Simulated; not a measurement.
# Ca2Mn2Bi4, revPBE: a self-consistent calculation at fixed positions

Program: an electronic-structure code (development build), plane waves with its own PAW datasets. The cell is disordered. It was generated, and needn't be a real material.

## Input

Lengths are in Å, energies in eV and positions fractional. Keys for the starting density, mixing and convergence are left out.

```yaml
crystal:
  lattice:
    - [7.853783, 1.175441, -0.856163]
    - [0.227711, 7.143883, -0.297775]
    - [-0.030627, 0.211256, 4.161428]
  atoms:
    - { symbol: Ca, position: [0.010242, 0.8484, 0.762697] }
    - { symbol: Ca, position: [0.553723, 0.033327, 0.191296] }
    - { symbol: Mn, position: [0.181764, 0.535332, 0.295293] }
    - { symbol: Mn, position: [0.650341, 0.360204, 0.685137] }
    - { symbol: Bi, position: [0.427151, 0.743431, 0.667434] }
    - { symbol: Bi, position: [0.79861, 0.623417, 0.209542] }
    - { symbol: Bi, position: [0.903684, 0.193813, 0.2364] }
    - { symbol: Bi, position: [0.246521, 0.156959, 0.632266] }
kpoints:
  mp_grid: { grid: [3, 3, 4], shift: [0.0, 0.5, 0.5] }
magnetization:
  spin_polarized: false
scf:
  occupations: { method: fermi_dirac }
  lower_state_search: "off"
hamiltonian:
  pseudopotentials: { kind: paw }
  xc: revpbe
basis:
  ecutwfc: 420
```

## Result

- Free energy: -61069.7388 eV per cell, -7633.7173 eV per atom (its zero depends on the PAW datasets)
- Energy extrapolated to zero smearing: -61069.4756 eV per cell
- Valence electrons: 110
- k-points at the start of the run: 18
- Spin: not polarised

Electrons near each atom are the smooth valence density's integral over a sphere (radii in Å: Ca 1.40, Mn 1.40, Bi 1.40). The spheres may overlap, only waves up to 11 Å⁻¹ are summed, and the values aren't ionic charges.

| Atom | Electrons |
|---|---|
| Ca 1 | 8.47 |
| Ca 2 | 8.48 |
| Mn 3 | 13.94 |
| Mn 4 | 13.97 |
| Bi 5 | 12.87 |
| Bi 6 | 12.86 |
| Bi 7 | 12.91 |
| Bi 8 | 12.89 |

Long-wave Fourier components of the smooth valence density, as its integral over the cell times exp(-iG·r), in electrons:

| h k l | d, Å | Re | Im |
|---|---|---|---|
| 1 0 0 | 7.805 | 1.41 | 2.04 |
| 0 1 0 | 7.030 | -7.09 | -3.33 |
| 1 1 0 | 5.782 | 3.81 | -7.91 |
| 1 -1 0 | 4.801 | -7.25 | -2.51 |
| 0 0 1 | 4.141 | -13.9 | -3.73 |
| 2 0 0 | 3.902 | -8.07 | -2.79 |
| 1 0 -1 | 3.838 | -3.92 | 28.7 |
| 2 1 0 | 3.716 | 9.63 | 20.4 |
| 0 1 1 | 3.614 | 3.29 | 12.8 |
| 0 1 -1 | 3.524 | 4.42 | -4.24 |
| 0 2 0 | 3.515 | -7.86 | -14.9 |
| 1 0 1 | 3.502 | 12.9 | -5.13 |
| 1 1 -1 | 3.463 | -14.8 | -15.4 |
| 1 2 0 | 3.453 | -8.28 | -12.4 |

This state isn't known to be the ground state.
